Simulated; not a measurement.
# O4Cu2Sr2, r2SCAN: a self-consistent calculation at fixed positions

Program: an electronic-structure code (development build), plane waves with its own PAW datasets. The cell matches entry 1525982 of the Crystallography Open Database, at 1.048 times its volume per atom.

## Input

Lengths are in Å, energies in eV and positions fractional. Keys for the starting density, mixing and convergence are left out.

```yaml
crystal:
  lattice:
    - [1.81424942, 8.28855998, 0.0]
    - [1.81424942, -8.28855998, 0.0]
    - [0.0, 0.0, -3.94543378]
  atoms:
    - { symbol: O, position: [0.942, 0.058, 0.75] }
    - { symbol: O, position: [0.058, 0.942, 0.25] }
    - { symbol: O, position: [0.181, 0.819, 0.75] }
    - { symbol: O, position: [0.819, 0.181, 0.25] }
    - { symbol: Cu, position: [0.062, 0.938, 0.75], spin: 1.0 }
    - { symbol: Cu, position: [0.938, 0.062, 0.25], spin: -1.0 }
    - { symbol: Sr, position: [0.32, 0.68, 0.75] }
    - { symbol: Sr, position: [0.68, 0.32, 0.25] }
kpoints:
  mp_grid: { grid: [5, 5, 5], shift: [0.0, 0.0, 0.0] }
magnetization:
  spin_polarized: true
scf:
  occupations: { method: gaussian, width: 0.0571 }
hamiltonian:
  pseudopotentials: { kind: paw }
  xc: r2scan
total_charge: 1
basis:
  ecutwfc: 500
```

## Result

- Free energy: -22659.8620 eV per cell, -2832.4827 eV per atom (its zero depends on the PAW datasets)
- Energy extrapolated to zero smearing: -22659.8592 eV per cell
- Valence electrons: 81
- k-points at the start of the run: 27
- Spin: collinear
- Total spin moment of the cell: about 0.2 μB

Electrons near each atom are the smooth valence density's integral over a sphere (radii in Å: O 0.95, Cu 1.40, Sr 1.40). The spheres may overlap, only waves up to 11 Å⁻¹ are summed, and the values aren't ionic charges. The spin moments are the program's own, from other spheres that don't overlap.

| Atom | Electrons | Spin moment, μB |
|---|---|---|
| O 1 | 5.59 | 0.01 |
| O 2 | 5.59 | 0.01 |
| O 3 | 5.62 | 0.00 |
| O 4 | 5.62 | 0.00 |
| Cu 5 | 18.76 | 0.08 |
| Cu 6 | 18.76 | 0.08 |
| Sr 7 | 8.08 | 0.00 |
| Sr 8 | 8.08 | 0.00 |

Long-wave Fourier components of the smooth valence density, as its integral over the cell times exp(-iG·r), in electrons:

| h k l | d, Å | Re | Im |
|---|---|---|---|
| 1 -1 0 | 8.289 | 15.8 | 0.00 |
| 2 -2 0 | 4.144 | -2.53 | 0.00 |
| 1 -1 1 | 3.562 | 14.0 | 0.00 |
| 1 -1 -1 | 3.562 | -14.0 | 0.00 |
| 0 1 0 | 3.545 | 37.0 | 0.00 |
| 1 0 0 | 3.545 | 37.0 | 0.00 |
| 1 -2 0 | 3.033 | 15.7 | 0.00 |
| 2 -1 0 | 3.033 | 15.7 | 0.00 |
| 2 -2 1 | 2.858 | 19.4 | 0.00 |
| 2 -2 -1 | 2.858 | -19.4 | 0.00 |
| 3 -3 0 | 2.763 | -9.29 | 0.00 |
| 0 1 1 | 2.637 | -22.1 | 0.00 |
| 0 1 -1 | 2.637 | 22.1 | 0.00 |
| 1 0 1 | 2.637 | 22.1 | 0.00 |

This state isn't known to be the ground state.
